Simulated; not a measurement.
# RuGa, PBE with spin-orbit coupling: a self-consistent calculation at fixed positions

Program: an electronic-structure code (development build), plane waves with its own PAW datasets. The cell is a known structure type with other elements put in, at an estimated volume. It was generated, and needn't be a real material.

## Input

Lengths are in Å, energies in eV and positions fractional. Keys for the starting density, mixing and convergence are left out.

```yaml
crystal:
  lattice:
    - [2.972274, 0.0, 0.0]
    - [0.0, 2.972274, 0.0]
    - [0.0, 0.0, 2.972274]
  atoms:
    - { symbol: Ru, position: [0.0, 0.0, 0.0] }
    - { symbol: Ga, position: [0.5, 0.5, 0.5] }
kpoints:
  mp_grid: { grid: [6, 6, 6], shift: [0.0, 0.0, 0.0] }
magnetization:
  noncollinear: true
  spin_orbit: true
scf:
  occupations: { method: fermi_dirac }
hamiltonian:
  pseudopotentials: { kind: paw_fr }
  xc: pbe
basis:
  ecutwfc: 420
```

## Result

- Free energy: -9663.8712 eV per cell, -4831.9356 eV per atom (its zero depends on the PAW datasets)
- Energy extrapolated to zero smearing: -9663.8457 eV per cell
- Valence electrons: 29
- k-points at the start of the run: 20
- Spin: spinor wavefunctions, with every site's spin moment under 0.01 μB

Electrons near each atom are the smooth valence density's integral over a sphere (radii in Å: Ru 1.40, Ga 1.40). The spheres may overlap, only waves up to 11 Å⁻¹ are summed, and the values aren't ionic charges.

| Atom | Electrons |
|---|---|
| Ru 1 | 15.50 |
| Ga 2 | 12.69 |

Long-wave Fourier components of the smooth valence density, as its integral over the cell times exp(-iG·r), in electrons:

| h k l | d, Å | Re | Im |
|---|---|---|---|
| 0 0 1 | 2.972 | 0.58 | 0.00 |
| 0 1 0 | 2.972 | 0.58 | 0.00 |
| 1 0 0 | 2.972 | 0.58 | 0.00 |
| 0 1 1 | 2.102 | 13.4 | 0.00 |
| 0 1 -1 | 2.102 | 13.4 | 0.00 |
| 1 0 1 | 2.102 | 13.4 | 0.00 |
| 1 0 -1 | 2.102 | 13.4 | 0.00 |
| 1 1 0 | 2.102 | 13.4 | 0.00 |
| 1 -1 0 | 2.102 | 13.4 | 0.00 |
| 1 1 1 | 1.716 | -1.77 | 0.00 |
| 1 1 -1 | 1.716 | -1.77 | 0.00 |
| 1 -1 1 | 1.716 | -1.77 | 0.00 |
| 1 -1 -1 | 1.716 | -1.77 | 0.00 |
| 0 0 2 | 1.486 | 8.32 | 0.00 |

This state isn't known to be the ground state.
